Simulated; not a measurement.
# Pb10W4Sb2, r2SCAN: a self-consistent calculation at fixed positions

Program: an electronic-structure code (development build), plane waves with its own PAW datasets. The cell is a known structure type with other elements put in, then strained and with its atoms displaced. It was generated, and needn't be a real material.

## Input

Lengths are in Å, energies in eV and positions fractional. Keys for the starting density, mixing and convergence are left out.

```yaml
crystal:
  lattice:
    - [6.89751, -0.000846, -0.004116]
    - [3.449682, -7.647576, 0.015981]
    - [0.004279, 0.017131, -7.281794]
  atoms:
    - { symbol: Pb, position: [0.335698, 0.774656, 0.031037] }
    - { symbol: Pb, position: [0.670914, 0.224255, 0.524661] }
    - { symbol: Pb, position: [0.109781, 0.220553, 0.975054] }
    - { symbol: Pb, position: [0.890613, 0.777777, 0.471729] }
    - { symbol: Pb, position: [0.670629, 0.218615, 0.970577] }
    - { symbol: Pb, position: [0.327925, 0.77814, 0.473428] }
    - { symbol: Pb, position: [0.887707, 0.777818, 0.02093] }
    - { symbol: Pb, position: [0.116826, 0.224143, 0.529904] }
    - { symbol: W, position: [0.577581, 0.84726, 0.749356] }
    - { symbol: W, position: [0.418508, 0.157853, 0.252569] }
    - { symbol: W, position: [0.246666, 0.500228, 0.741623] }
    - { symbol: W, position: [0.750682, 0.504803, 0.246779] }
    - { symbol: Sb, position: [0.911426, 0.176239, 0.748771] }
    - { symbol: Sb, position: [0.091067, 0.823211, 0.249132] }
    - { symbol: Pb, position: [0.753441, 0.483803, 0.749193] }
    - { symbol: Pb, position: [0.243986, 0.516434, 0.260466] }
kpoints:
  mp_grid: { grid: [3, 3, 3], shift: [0.5, 0.5, 0.5] }
magnetization:
  spin_polarized: false
scf:
  occupations: { method: fermi_dirac }
  lower_state_search: "off"
hamiltonian:
  pseudopotentials: { kind: paw }
  xc: r2scan
basis:
  ecutwfc: 500
```

## Result

- Free energy: -173742.2436 eV per cell, -10858.8902 eV per atom (its zero depends on the PAW datasets)
- Energy extrapolated to zero smearing: -173741.9424 eV per cell
- Valence electrons: 226
- k-points at the start of the run: 14
- Spin: not polarised

Electrons near each atom are the smooth valence density's integral over a sphere (radii in Å: Pb 1.40, W 1.40, Sb 1.40). The spheres may overlap, only waves up to 11 Å⁻¹ are summed, and the values aren't ionic charges.

| Atom | Electrons |
|---|---|
| Pb 1 | 12.52 |
| Pb 2 | 12.51 |
| Pb 3 | 12.48 |
| Pb 4 | 12.50 |
| Pb 5 | 12.50 |
| Pb 6 | 12.53 |
| Pb 7 | 12.45 |
| Pb 8 | 12.49 |
| W 9 | 12.23 |
| W 10 | 12.25 |
| W 11 | 11.99 |
| W 12 | 11.99 |
| Sb 13 | 14.88 |
| Sb 14 | 14.89 |
| Pb 15 | 12.46 |
| Pb 16 | 12.48 |

Long-wave Fourier components of the smooth valence density, as its integral over the cell times exp(-iG·r), in electrons:

| h k l | d, Å | Re | Im |
|---|---|---|---|
| 0 1 0 | 7.647 | -6.62 | 0.27 |
| 0 0 1 | 7.282 | -1.53 | 0.18 |
| 1 1 0 | 6.288 | 14.9 | 0.12 |
| 1 0 0 | 6.287 | 15.0 | -0.51 |
| 0 1 -1 | 5.286 | -19.4 | -0.03 |
| 0 1 1 | 5.261 | 22.1 | 0.77 |
| 1 0 1 | 4.766 | -24.7 | 2.55 |
| 1 1 -1 | 4.761 | -23.1 | -1.54 |
| 1 1 1 | 4.757 | 23.1 | -1.97 |
| 1 0 -1 | 4.752 | 24.7 | 1.76 |
| 1 2 0 | 4.100 | -13.8 | 0.49 |
| 1 -1 0 | 4.099 | -13.3 | 0.27 |
| 0 2 0 | 3.824 | -53.1 | -0.87 |
| 0 0 2 | 3.641 | -6.32 | 0.01 |

This state isn't known to be the ground state.
